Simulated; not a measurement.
# Ru2F6, PBE with spin-orbit coupling: a self-consistent calculation at fixed positions

Program: an electronic-structure code (development build), plane waves with its own PAW datasets. The cell is strained, with displaced atoms. It was generated, and needn't be a real material.

## Input

Lengths are in Å, energies in eV and positions fractional. Keys for the starting density, mixing and convergence are left out.

```yaml
crystal:
  lattice:
    - [-0.012946, -2.80093, 4.027576]
    - [2.204705, -1.532695, -3.975503]
    - [3.070219, 1.572851, 3.985793]
  atoms:
    - { symbol: Ru, position: [0.953988, 0.966211, 0.996215], spin: 2, spin_axis: [0.58244, 0.29838, 0.75613] }
    - { symbol: Ru, position: [0.500055, 0.519618, 0.505753], spin: 2, spin_axis: [0.58244, 0.29838, 0.75613] }
    - { symbol: F, position: [0.417734, 0.878092, 0.737441] }
    - { symbol: F, position: [0.079668, 0.243814, 0.775815] }
    - { symbol: F, position: [0.734252, 0.614084, 0.77571] }
    - { symbol: F, position: [0.593475, 0.101871, 0.264577] }
    - { symbol: F, position: [0.903757, 0.761048, 0.248515] }
    - { symbol: F, position: [0.307403, 0.449403, 0.229142] }
kpoints:
  mp_grid: { grid: [5, 5, 4], shift: [0.5, 0.0, 0.5] }
magnetization:
  noncollinear: true
  spin_orbit: true
scf:
  occupations: { method: fermi_dirac }
hamiltonian:
  pseudopotentials: { kind: paw_fr }
  xc: pbe
basis:
  ecutwfc: 420
```

## Result

- Free energy: -16603.7710 eV per cell, -2075.4714 eV per atom (its zero depends on the PAW datasets)
- Energy extrapolated to zero smearing: -16603.7114 eV per cell
- Valence electrons: 74
- k-points at the start of the run: 100
- Spin: spinor wavefunctions
- Total spin moment of the cell: about (1.4, 1.2, 0.3) μB

Electrons near each atom are the smooth valence density's integral over a sphere (radii in Å: Ru 1.40, F 0.96). The spheres may overlap, only waves up to 11 Å⁻¹ are summed, and the values aren't ionic charges. The spin moments are the program's own, under a smooth weight round each atom that overlaps its neighbours', so an atom can show some of a neighbour's spin and they needn't add up to the total.

| Atom | Electrons | Spin moment (x, y, z), μB |
|---|---|---|
| Ru 1 | 16.36 | 0.46, 0.41, 0.12 |
| Ru 2 | 16.18 | 0.48, 0.43, 0.12 |
| F 3 | 6.86 | 0.13, 0.11, 0.03 |
| F 4 | 6.78 | 0.10, 0.09, 0.02 |
| F 5 | 6.93 | 0.16, 0.14, 0.04 |
| F 6 | 6.79 | 0.10, 0.09, 0.03 |
| F 7 | 6.81 | 0.10, 0.09, 0.02 |
| F 8 | 6.74 | 0.08, 0.07, 0.02 |

Long-wave Fourier components of the smooth valence density, as its integral over the cell times exp(-iG·r), in electrons:

| h k l | d, Å | Re | Im |
|---|---|---|---|
| 0 0 1 | 4.497 | 1.83 | 0.56 |
| 1 0 0 | 4.071 | -3.27 | 4.55 |
| 1 -1 1 | 3.997 | -0.18 | 0.87 |
| 0 1 0 | 3.969 | -0.60 | 6.45 |
| 1 -1 0 | 3.583 | 24.6 | 4.34 |
| 1 0 1 | 3.573 | 23.5 | 4.22 |
| 0 1 -1 | 3.544 | 20.6 | 0.02 |
| 1 0 -1 | 2.661 | 17.0 | 0.97 |
| 1 -1 2 | 2.615 | 15.3 | 0.76 |
| 0 1 1 | 2.615 | 13.3 | 0.66 |
| 2 -1 1 | 2.452 | 0.42 | 4.68 |
| 1 1 0 | 2.427 | 4.37 | 3.40 |
| 1 -2 1 | 2.398 | -1.81 | 0.76 |
| 1 -1 -1 | 2.282 | 4.26 | -0.34 |

This state isn't known to be the ground state.
